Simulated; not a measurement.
# Na2F2, PBEsol with spin-orbit coupling: a self-consistent calculation at fixed positions

Program: an electronic-structure code (development build), plane waves with its own PAW datasets. The cell is strained, with displaced atoms. It was generated, and needn't be a real material.

## Input

Lengths are in Å, energies in eV and positions fractional. Keys for the starting density, mixing and convergence are left out.

```yaml
crystal:
  lattice:
    - [-2.25821, 4.505744, 2.232762]
    - [2.28181, -0.003035, 2.262432]
    - [2.270435, 2.254815, 0.00834]
  atoms:
    - { symbol: Na, position: [0.003795, 0.948241, 0.011112] }
    - { symbol: Na, position: [0.494209, 0.469956, 0.032881] }
    - { symbol: F, position: [0.244263, 0.736751, 0.506019] }
    - { symbol: F, position: [0.764983, 0.223981, 0.482115] }
kpoints:
  mp_grid: { grid: [4, 7, 7], shift: [0.5, 0.0, 0.5] }
magnetization:
  noncollinear: true
  spin_orbit: true
scf:
  occupations: { method: fermi_dirac }
hamiltonian:
  pseudopotentials: { kind: paw_fr }
  xc: pbesol
basis:
  ecutwfc: 420
```

## Result

- Free energy: -4557.7914 eV per cell, -1139.4479 eV per atom (its zero depends on the PAW datasets)
- Energy extrapolated to zero smearing: -4557.7914 eV per cell
- Valence electrons: 32
- k-points at the start of the run: 98
- Spin: spinor wavefunctions, with every site's spin moment under 0.01 μB

Electrons near each atom are the smooth valence density's integral over a sphere (radii in Å: Na 1.40, F 0.96). The spheres may overlap, only waves up to 11 Å⁻¹ are summed, and the values aren't ionic charges.

| Atom | Electrons |
|---|---|
| Na 1 | 8.65 |
| Na 2 | 8.53 |
| F 3 | 6.73 |
| F 4 | 6.72 |

Long-wave Fourier components of the smooth valence density, as its integral over the cell times exp(-iG·r), in electrons:

| h k l | d, Å | Re | Im |
|---|---|---|---|
| 1 0 0 | 5.193 | 0.88 | -0.49 |
| 0 1 1 | 2.741 | -1.41 | 1.54 |
| 0 1 0 | 2.727 | 0.20 | 0.90 |
| 1 0 1 | 2.720 | 0.17 | 0.49 |
| 1 -1 0 | 2.619 | 2.08 | -1.57 |
| 1 1 1 | 2.614 | 2.29 | 0.22 |
| 0 0 1 | 2.602 | 2.26 | -2.11 |
| 2 0 0 | 2.596 | 2.45 | 0.74 |
| 1 -1 -1 | 2.270 | 20.2 | -2.98 |
| 2 0 1 | 2.255 | 20.5 | -1.64 |
| 1 1 0 | 2.251 | 20.2 | 3.86 |
| 2 -1 0 | 2.080 | -1.72 | -1.11 |
| 2 1 1 | 2.069 | -0.23 | 0.82 |
| 1 0 -1 | 2.065 | -0.99 | -0.99 |

This state isn't known to be the ground state.
